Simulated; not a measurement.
# Li4Sn2Zn2, HSE06: a self-consistent calculation at fixed positions

Program: an electronic-structure code (development build), plane waves with its own PAW datasets. The cell is strained, with displaced atoms. It was generated, and needn't be a real material.

## Input

Lengths are in Å, energies in eV and positions fractional. Keys for the starting density, mixing and convergence are left out.

```yaml
crystal:
  lattice:
    - [-3.437222, 6.867048, 3.443722]
    - [3.423619, -0.004173, 3.438464]
    - [3.413868, 3.419057, 0.005578]
  atoms:
    - { symbol: Li, position: [0.082368, 0.38061, 0.202879] }
    - { symbol: Li, position: [0.642544, 0.954602, 0.220909] }
    - { symbol: Li, position: [0.39749, 0.102077, 0.726749] }
    - { symbol: Li, position: [0.862996, 0.71223, 0.633726] }
    - { symbol: Sn, position: [0.028815, 0.03197, 0.955855] }
    - { symbol: Sn, position: [0.484241, 0.566378, 0.983972] }
    - { symbol: Zn, position: [0.234472, 0.843407, 0.483684] }
    - { symbol: Zn, position: [0.741436, 0.252467, 0.514896] }
kpoints:
  mp_grid: { grid: [1, 3, 3], shift: [0, 0, 0] }
magnetization:
  spin_polarized: false
scf:
  occupations: { method: methfessel_paxton, width: 0.0148 }
hamiltonian:
  pseudopotentials: { kind: paw }
  xc: hse06
basis:
  ecutwfc: 420
```

## Result

The hybrid ran on the mesh above. Its free energy and density were then corrected to a 3×4×5 mesh, by adding the change that a PBE run showed between the two meshes.

- Free energy: -19514.6352 eV per cell, -2439.3294 eV per atom (its zero depends on the PAW datasets)
- Valence electrons: 64
- k-points at the start of the run: 5
- Spin: not polarised

Electrons near each atom are the smooth valence density's integral over a sphere (radii in Å: Li 1.40, Sn 1.40, Zn 1.40). The spheres may overlap, only waves up to 11 Å⁻¹ are summed, and the values aren't ionic charges.

| Atom | Electrons |
|---|---|
| Li 1 | 2.72 |
| Li 2 | 2.60 |
| Li 3 | 2.79 |
| Li 4 | 2.66 |
| Sn 5 | 12.19 |
| Sn 6 | 12.16 |
| Zn 7 | 10.92 |
| Zn 8 | 10.97 |

Long-wave Fourier components of the smooth valence density, as its integral over the cell times exp(-iG·r), in electrons:

| h k l | d, Å | Re | Im |
|---|---|---|---|
| 1 0 0 | 7.935 | 0.60 | -2.32 |
| 0 1 0 | 4.143 | 7.70 | 0.41 |
| 0 1 1 | 4.126 | -4.12 | 4.30 |
| 1 0 1 | 4.125 | -1.83 | -3.34 |
| 2 0 0 | 3.968 | 1.15 | -4.22 |
| 1 -1 0 | 3.964 | 0.84 | -1.36 |
| 1 1 1 | 3.957 | 1.92 | 0.54 |
| 0 0 1 | 3.949 | -0.29 | 3.22 |
| 1 1 0 | 3.437 | 26.7 | -8.55 |
| 2 0 1 | 3.427 | 28.8 | 2.00 |
| 1 -1 -1 | 3.422 | 25.7 | 8.40 |
| 2 1 1 | 3.151 | 0.64 | 0.18 |
| 2 -1 0 | 3.150 | -2.82 | -6.89 |
| 1 0 -1 | 3.142 | -0.52 | -3.43 |

This state isn't known to be the ground state.
